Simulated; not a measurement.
# Zn4Pd2O8, PBE: a self-consistent calculation at fixed positions

Program: an electronic-structure code (development build), plane waves with its own PAW datasets. The cell is strained, with displaced atoms. It was generated, and needn't be a real material.

## Input

Lengths are in Å, energies in eV and positions fractional. Keys for the starting density, mixing and convergence are left out.

```yaml
crystal:
  lattice:
    - [0.059708, 4.300354, 4.253227]
    - [4.384127, -0.044298, 4.357234]
    - [4.327442, 4.347675, 0.012387]
  atoms:
    - { symbol: Zn, position: [0.513133, 0.489601, 0.493724] }
    - { symbol: Zn, position: [0.004716, 0.483059, 0.488911] }
    - { symbol: Zn, position: [0.484233, 0.520168, 0.982088] }
    - { symbol: Zn, position: [0.489228, 0.995928, 0.511997] }
    - { symbol: Pd, position: [0.861412, 0.875731, 0.876887] }
    - { symbol: Pd, position: [0.125682, 0.116886, 0.124419] }
    - { symbol: O, position: [0.253096, 0.248837, 0.262051] }
    - { symbol: O, position: [0.249332, 0.732798, 0.758777] }
    - { symbol: O, position: [0.231456, 0.279544, 0.736525] }
    - { symbol: O, position: [0.738963, 0.267393, 0.755899] }
    - { symbol: O, position: [0.776391, 0.265794, 0.24279] }
    - { symbol: O, position: [0.751125, 0.743056, 0.757697] }
    - { symbol: O, position: [0.256944, 0.756511, 0.23653] }
    - { symbol: O, position: [0.774047, 0.735298, 0.231315] }
kpoints:
  mp_grid: { grid: [4, 4, 4], shift: [0.5, 0.0, 0.5] }
magnetization:
  spin_polarized: false
scf:
  occupations: { method: fermi_dirac }
  lower_state_search: "off"
hamiltonian:
  pseudopotentials: { kind: paw }
  xc: pbe
basis:
  ecutwfc: 420
```

## Result

- Free energy: -31748.4037 eV per cell, -2267.7431 eV per atom (its zero depends on the PAW datasets)
- Energy extrapolated to zero smearing: -31748.2817 eV per cell
- Valence electrons: 132
- k-points at the start of the run: 32
- Spin: not polarised

Electrons near each atom are the smooth valence density's integral over a sphere (radii in Å: Zn 1.40, Pd 1.40, O 0.95). The spheres may overlap, only waves up to 11 Å⁻¹ are summed, and the values aren't ionic charges.

| Atom | Electrons |
|---|---|
| Zn 1 | 11.42 |
| Zn 2 | 11.53 |
| Zn 3 | 11.52 |
| Zn 4 | 11.19 |
| Pd 5 | 18.19 |
| Pd 6 | 18.25 |
| O 7 | 5.64 |
| O 8 | 5.67 |
| O 9 | 5.63 |
| O 10 | 5.64 |
| O 11 | 5.72 |
| O 12 | 5.68 |
| O 13 | 5.66 |
| O 14 | 5.70 |

Long-wave Fourier components of the smooth valence density, as its integral over the cell times exp(-iG·r), in electrons:

| h k l | d, Å | Re | Im |
|---|---|---|---|
| 0 1 0 | 5.072 | -1.83 | 0.34 |
| 1 1 1 | 5.003 | -1.85 | 1.19 |
| 0 0 1 | 4.983 | 2.06 | 0.82 |
| 1 0 0 | 4.911 | 1.46 | -0.53 |
| 1 0 1 | 4.345 | -0.97 | -2.58 |
| 0 1 1 | 4.325 | 0.65 | 3.77 |
| 1 1 0 | 4.297 | -0.63 | -3.02 |
| 1 2 1 | 3.090 | -22.5 | -3.11 |
| 0 1 -1 | 3.088 | 23.5 | 5.46 |
| 1 1 2 | 3.067 | -23.0 | 0.71 |
| 1 -1 0 | 3.064 | 22.5 | 1.72 |
| 2 1 1 | 3.024 | -22.9 | -6.04 |
| 1 0 -1 | 3.008 | 22.8 | 4.23 |
| 1 -1 1 | 2.638 | 26.4 | 2.61 |

This state isn't known to be the ground state.
